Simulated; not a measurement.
# NaBO3, a composed functional: a self-consistent calculation at fixed positions

Program: an electronic-structure code (development build), plane waves with its own PAW datasets. The cell is a slab in vacuum. It was generated, and needn't be a real material.

## Input

Lengths are in Å, energies in eV and positions fractional. Keys for the starting density, mixing and convergence are left out.

```yaml
crystal:
  lattice:
    - [3.323681, 0.0, 0.0]
    - [-0.068749, -3.285541, 0.0]
    - [0.0, 0.0, 18.7636198]
  atoms:
    - { symbol: Na, position: [0.033851, 0.027865, 0.54699572] }
    - { symbol: B, position: [0.487941, 0.518679, 0.45714809] }
    - { symbol: O, position: [0.493873, 0.994638, 0.45300428] }
    - { symbol: O, position: [0.009981, 0.507674, 0.45423545] }
    - { symbol: O, position: [0.506098, 0.49561, 0.53938399] }
kpoints:
  mp_grid: { grid: [5, 6, 1], shift: [0.0, 0.0, 0.0] }
magnetization:
  spin_polarized: false
scf:
  occupations: { method: fermi_dirac }
  lower_state_search: "off"
hamiltonian:
  pseudopotentials: { kind: paw }
  xc: { exchange: { b88: 0.29, rpw86: 0.71 }, correlation: pbe }
efield:
  axis: 3
  dipole_correction: true
basis:
  ecutwfc: 420
```

## Result

- Free energy: -3362.7780 eV per cell, -672.5556 eV per atom (its zero depends on the PAW datasets)
- Energy extrapolated to zero smearing: -3362.6772 eV per cell
- Valence electrons: 30
- k-points at the start of the run: 16
- Spin: not polarised

Electrons near each atom are the smooth valence density's integral over a sphere (radii in Å: Na 1.40, B 1.15, O 0.95). The spheres may overlap, only waves up to 11 Å⁻¹ are summed, and the values aren't ionic charges.

| Atom | Electrons |
|---|---|
| Na 1 | 8.57 |
| B 2 | 3.81 |
| O 3 | 5.61 |
| O 4 | 5.60 |
| O 5 | 5.64 |

Long-wave Fourier components of the smooth valence density, as the integral over the cell of the density times exp(-iG·r), in electrons:

| h k l | d, Å | Re | Im |
|---|---|---|---|
| 0 0 1 | 18.764 | -28.5 | -0.19 |
| 0 0 2 | 9.382 | 24.4 | 0.24 |
| 0 0 3 | 6.255 | -18.2 | -0.08 |
| 0 0 4 | 4.691 | 11.0 | -0.29 |
| 0 0 5 | 3.753 | -3.81 | 0.78 |
| 1 0 0 | 3.323 | 0.73 | -1.86 |
| 0 1 0 | 3.285 | 0.83 | -0.80 |
| 1 0 1 | 3.272 | -0.46 | 2.87 |
| 1 0 -1 | 3.272 | -0.89 | 0.68 |
| 0 1 1 | 3.236 | -0.22 | 1.79 |
| 0 1 -1 | 3.236 | -1.28 | -0.27 |
| 1 0 2 | 3.132 | 0.09 | -3.57 |
| 1 0 -2 | 3.132 | 0.91 | 0.54 |
| 0 0 6 | 3.127 | -2.60 | -1.26 |

This state isn't known to be the ground state.
